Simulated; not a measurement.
# Ir2Ge2F6, r2SCAN: a self-consistent calculation at fixed positions

Program: an electronic-structure code (development build), plane waves with its own PAW datasets. The cell is a known structure type with other elements put in, at an estimated volume. It was generated, and needn't be a real material.

## Input

Lengths are in Å, energies in eV and positions fractional. Keys for the starting density, mixing and convergence are left out.

```yaml
crystal:
  lattice:
    - [2.60149009, 4.50591259, 0.0]
    - [-2.60149009, 4.50591259, 0.0]
    - [-2.60149009, 1.50196748, 4.8273119]
  atoms:
    - { symbol: Ir, position: [0.359, 0.282, 0.077] }
    - { symbol: Ir, position: [0.641, 0.718, 0.923] }
    - { symbol: Ge, position: [0.15363, 0.69274, 0.46089] }
    - { symbol: Ge, position: [0.84637, 0.30726, 0.53911] }
    - { symbol: F, position: [0.5606, 0.2231, 0.7308] }
    - { symbol: F, position: [0.2163, 0.8298, 0.7308] }
    - { symbol: F, position: [0.9539, 0.4855, 0.7308] }
    - { symbol: F, position: [0.4394, 0.7769, 0.2692] }
    - { symbol: F, position: [0.7837, 0.1702, 0.2692] }
    - { symbol: F, position: [0.0461, 0.5145, 0.2692] }
kpoints:
  mp_grid: { grid: [4, 5, 4], shift: [0.0, 0.0, 0.5] }
magnetization:
  spin_polarized: false
scf:
  occupations: { method: fermi_dirac }
  lower_state_search: "off"
hamiltonian:
  pseudopotentials: { kind: paw }
  xc: r2scan
basis:
  ecutwfc: 500
```

## Result

- Free energy: -37344.2030 eV per cell, -3734.4203 eV per atom (its zero depends on the PAW datasets)
- Energy extrapolated to zero smearing: -37344.0612 eV per cell
- Valence electrons: 104
- k-points at the start of the run: 40
- Spin: not polarised

Electrons near each atom are the smooth valence density's integral over a sphere (radii in Å: Ir 1.40, Ge 1.40, F 0.96). The spheres may overlap, only waves up to 11 Å⁻¹ are summed, and the values aren't ionic charges.

| Atom | Electrons |
|---|---|
| Ir 1 | 15.92 |
| Ir 2 | 15.92 |
| Ge 3 | 13.53 |
| Ge 4 | 13.53 |
| F 5 | 6.83 |
| F 6 | 6.83 |
| F 7 | 6.83 |
| F 8 | 6.83 |
| F 9 | 6.83 |
| F 10 | 6.83 |

Long-wave Fourier components of the smooth valence density, as its integral over the cell times exp(-iG·r), in electrons:

| h k l | d, Å | Re | Im |
|---|---|---|---|
| 0 0 1 | 4.827 | -3.05 | 0.00 |
| 0 1 1 | 4.303 | -0.69 | 0.00 |
| 1 0 0 | 4.303 | -0.69 | 0.00 |
| 1 1 0 | 4.303 | -0.69 | 0.00 |
| 0 1 0 | 3.826 | -16.5 | 0.00 |
| 1 0 -1 | 3.826 | -16.5 | 0.00 |
| 1 1 1 | 3.826 | -16.5 | 0.00 |
| 0 1 2 | 2.822 | -28.3 | 0.00 |
| 1 0 1 | 2.822 | -28.3 | 0.00 |
| 1 1 -1 | 2.822 | -28.3 | 0.00 |
| 1 -1 -1 | 2.602 | 20.8 | 0.00 |
| 2 1 0 | 2.602 | 20.8 | 0.00 |
| 1 2 1 | 2.602 | 20.8 | 0.00 |
| 1 1 2 | 2.436 | 4.81 | 0.00 |

This state isn't known to be the ground state.
